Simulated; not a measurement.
# Cl6Bi2, LDA with spin-orbit coupling: a self-consistent calculation at fixed positions

Program: an electronic-structure code (development build), plane waves with its own PAW datasets. The cell is a known structure type with other elements put in, then strained and with its atoms displaced. It was generated, and needn't be a real material.

## Input

Lengths are in Å, energies in eV and positions fractional. Keys for the starting density, mixing and convergence are left out.

```yaml
crystal:
  lattice:
    - [3.476244, 6.112543, -0.086928]
    - [3.364705, -6.048004, -0.160262]
    - [2.501061, -0.015974, -6.014999]
  atoms:
    - { symbol: Cl, position: [0.210935, 0.28578, 0.743104] }
    - { symbol: Cl, position: [0.834005, 0.782921, 0.161461] }
    - { symbol: Cl, position: [0.971935, 0.661945, 0.673007] }
    - { symbol: Cl, position: [0.404022, 0.03155, 0.263982] }
    - { symbol: Cl, position: [0.032282, 0.432579, 0.292908] }
    - { symbol: Cl, position: [0.584905, 0.952369, 0.680488] }
    - { symbol: Bi, position: [0.191326, 0.820073, 0.982908] }
    - { symbol: Bi, position: [0.86337, 0.150729, 0.977453] }
kpoints:
  mp_grid: { grid: [3, 4, 3], shift: [0.5, 0.0, 0.5] }
magnetization:
  noncollinear: true
  spin_orbit: true
scf:
  occupations: { method: gaussian, width: 0.0142 }
hamiltonian:
  pseudopotentials: { kind: paw_fr }
  xc: lda
basis:
  ecutwfc: 420
```

## Result

- Free energy: -30519.6454 eV per cell, -3814.9557 eV per atom (its zero depends on the PAW datasets)
- Energy extrapolated to zero smearing: -30519.6454 eV per cell
- Valence electrons: 72
- k-points at the start of the run: 19
- Spin: spinor wavefunctions, with every site's spin moment under 0.01 μB

Electrons near each atom are the smooth valence density's integral over a sphere (radii in Å: Cl 1.28, Bi 1.40). The spheres may overlap, only waves up to 11 Å⁻¹ are summed, and the values aren't ionic charges.

| Atom | Electrons |
|---|---|
| Cl 1 | 6.34 |
| Cl 2 | 6.30 |
| Cl 3 | 6.09 |
| Cl 4 | 6.12 |
| Cl 5 | 6.13 |
| Cl 6 | 6.12 |
| Bi 7 | 12.78 |
| Bi 8 | 12.88 |

Long-wave Fourier components of the smooth valence density, as its integral over the cell times exp(-iG·r), in electrons:

| h k l | d, Å | Re | Im |
|---|---|---|---|
| 1 -1 0 | 6.079 | -15.7 | 1.79 |
| 0 0 1 | 5.920 | 19.6 | 2.96 |
| 1 0 0 | 5.589 | 17.8 | -3.20 |
| 0 1 0 | 5.489 | 14.7 | 4.27 |
| 1 0 1 | 5.112 | 12.8 | 0.07 |
| 0 1 1 | 5.083 | 13.1 | 2.78 |
| 1 -1 -1 | 4.270 | 0.61 | -0.31 |
| 1 -1 1 | 4.213 | -7.68 | 3.68 |
| 1 0 -1 | 3.475 | 7.71 | -0.70 |
| 0 1 -1 | 3.435 | 8.64 | 0.72 |
| 2 -1 0 | 3.431 | -12.2 | 6.09 |
| 1 1 1 | 3.398 | 16.9 | 0.82 |
| 1 -2 0 | 3.362 | -23.6 | 5.11 |
| 2 -1 1 | 3.298 | 4.48 | 11.1 |

This state isn't known to be the ground state.
